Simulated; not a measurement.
# AgO2Cu, PBE +U: a self-consistent calculation at fixed positions

Program: an electronic-structure code (development build), plane waves with its own PAW datasets. The cell is disordered. It was generated, and needn't be a real material.

## Input

Lengths are in Å, energies in eV and positions fractional. Keys for the starting density, mixing and convergence are left out.

```yaml
crystal:
  lattice:
    - [3.688499, -0.11249, -0.041032]
    - [-1.049598, 3.991422, -0.397057]
    - [0.661483, -0.134062, 3.486342]
  atoms:
    - { symbol: Ag, position: [0.884179, 0.65048, 0.546717] }
    - { symbol: O, position: [0.384036, 0.82162, 0.941173] }
    - { symbol: O, position: [0.506708, 0.152956, 0.310828] }
    - { symbol: Cu, position: [0.199048, 0.273745, 0.894229], spin: 1.0 }
kpoints:
  mp_grid: { grid: [5, 5, 5], shift: [0.5, 0.5, 0.5] }
magnetization:
  spin_polarized: true
scf:
  occupations: { method: fermi_dirac }
  lower_state_search: "off"
hamiltonian:
  pseudopotentials: { kind: paw }
  xc: pbe
  hubbard:
    projectors: all-electron-ortho-atomic
    sites: [{ species: Cu, l: d, u_eff: 2.47 }]
basis:
  ecutwfc: 420
```

## Result

- Free energy: -15343.7701 eV per cell, -3835.9425 eV per atom (its zero depends on the PAW datasets)
- Energy extrapolated to zero smearing: -15343.7335 eV per cell
- Valence electrons: 50
- k-points at the start of the run: 63
- Spin: collinear, with every site's spin moment under 0.01 μB

Electrons near each atom are the smooth valence density's integral over a sphere (radii in Å: Ag 1.40, O 0.95, Cu 1.40). The spheres may overlap, only waves up to 11 Å⁻¹ are summed, and the values aren't ionic charges.

| Atom | Electrons |
|---|---|
| Ag 1 | 17.95 |
| O 2 | 5.45 |
| O 3 | 5.42 |
| Cu 4 | 18.38 |

Eigenvalues of the Hubbard occupation matrices (spin up; spin down):

- Cu 4 3d: 0.93 0.97 0.98 0.99 0.99; 0.93 0.97 0.98 0.99 0.99

Long-wave Fourier components of the smooth valence density, as the integral over the cell of the density times exp(-iG·r), in electrons:

| h k l | d, Å | Re | Im |
|---|---|---|---|
| 0 1 0 | 3.942 | -6.01 | -3.54 |
| 1 0 0 | 3.510 | 6.98 | -8.37 |
| 0 0 1 | 3.463 | 1.50 | 10.9 |
| 1 -1 0 | 3.040 | 7.62 | -7.83 |
| 0 1 -1 | 2.796 | 4.49 | -10.7 |
| 1 0 1 | 2.649 | 0.90 | -12.3 |
| 1 -1 1 | 2.584 | 2.06 | 26.6 |
| 0 1 1 | 2.443 | 6.44 | -18.5 |
| 1 1 0 | 2.339 | -23.4 | -0.36 |
| 1 0 -1 | 2.315 | -11.6 | -25.0 |
| 1 -1 -1 | 2.070 | 8.90 | 7.19 |
| 0 2 0 | 1.971 | -16.3 | -4.95 |
| 1 -2 0 | 1.946 | -12.8 | 13.4 |
| 1 1 1 | 1.946 | 4.27 | -14.1 |

This state isn't known to be the ground state.
